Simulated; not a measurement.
# AsSnCa3, PBE: a self-consistent calculation at fixed positions

Program: an electronic-structure code (development build), plane waves with its own PAW datasets. The cell is a known structure type with other elements put in, then strained and with its atoms displaced. It was generated, and needn't be a real material.

## Input

Lengths are in Å, energies in eV and positions fractional. Keys for the starting density, mixing and convergence are left out.

```yaml
crystal:
  lattice:
    - [5.252726, 0.007866, 0.00043]
    - [0.007866, 5.279582, -0.024692]
    - [0.00043, -0.024692, 5.269694]
  atoms:
    - { symbol: As, position: [0.967968, 0.989255, 0.934282] }
    - { symbol: Sn, position: [0.51165, 0.537264, 0.446149] }
    - { symbol: Ca, position: [0.001186, 0.473327, 0.474517] }
    - { symbol: Ca, position: [0.528023, 0.983075, 0.486714] }
    - { symbol: Ca, position: [0.527581, 0.4982, 0.975864] }
kpoints:
  mp_grid: { grid: [4, 4, 4], shift: [0.0, 0.0, 0.5] }
magnetization:
  spin_polarized: false
scf:
  occupations: { method: fermi_dirac }
  lower_state_search: "off"
hamiltonian:
  pseudopotentials: { kind: paw }
  xc: pbe
basis:
  ecutwfc: 420
```

## Result

- Free energy: -16329.4483 eV per cell, -3265.8897 eV per atom (its zero depends on the PAW datasets)
- Energy extrapolated to zero smearing: -16329.3960 eV per cell
- Valence electrons: 59
- k-points at the start of the run: 32
- Spin: not polarised

Electrons near each atom are the smooth valence density's integral over a sphere (radii in Å: As 1.40, Sn 1.40, Ca 1.40). The spheres may overlap, only waves up to 11 Å⁻¹ are summed, and the values aren't ionic charges.

| Atom | Electrons |
|---|---|
| As 1 | 13.75 |
| Sn 2 | 12.96 |
| Ca 3 | 8.61 |
| Ca 4 | 8.71 |
| Ca 5 | 8.64 |

Long-wave Fourier components of the smooth valence density, as its integral over the cell times exp(-iG·r), in electrons:

| h k l | d, Å | Re | Im |
|---|---|---|---|
| 0 1 0 | 5.279 | -6.10 | 3.06 |
| 0 0 1 | 5.269 | -6.87 | 0.66 |
| 1 0 0 | 5.253 | -6.45 | 6.18 |
| 0 1 -1 | 3.747 | 12.6 | -8.41 |
| 1 1 0 | 3.729 | 13.9 | -1.58 |
| 1 0 1 | 3.720 | 12.3 | 7.69 |
| 1 0 -1 | 3.720 | 13.9 | -4.84 |
| 1 -1 0 | 3.718 | 14.7 | 4.85 |
| 0 1 1 | 3.712 | 13.2 | 6.11 |
| 1 1 -1 | 3.053 | 20.1 | 0.93 |
| 1 -1 1 | 3.048 | 18.3 | -0.13 |
| 1 1 1 | 3.035 | 16.3 | 7.89 |
| 1 -1 -1 | 3.028 | 17.5 | -7.07 |
| 0 2 0 | 2.640 | 30.0 | 0.71 |

This state isn't known to be the ground state.
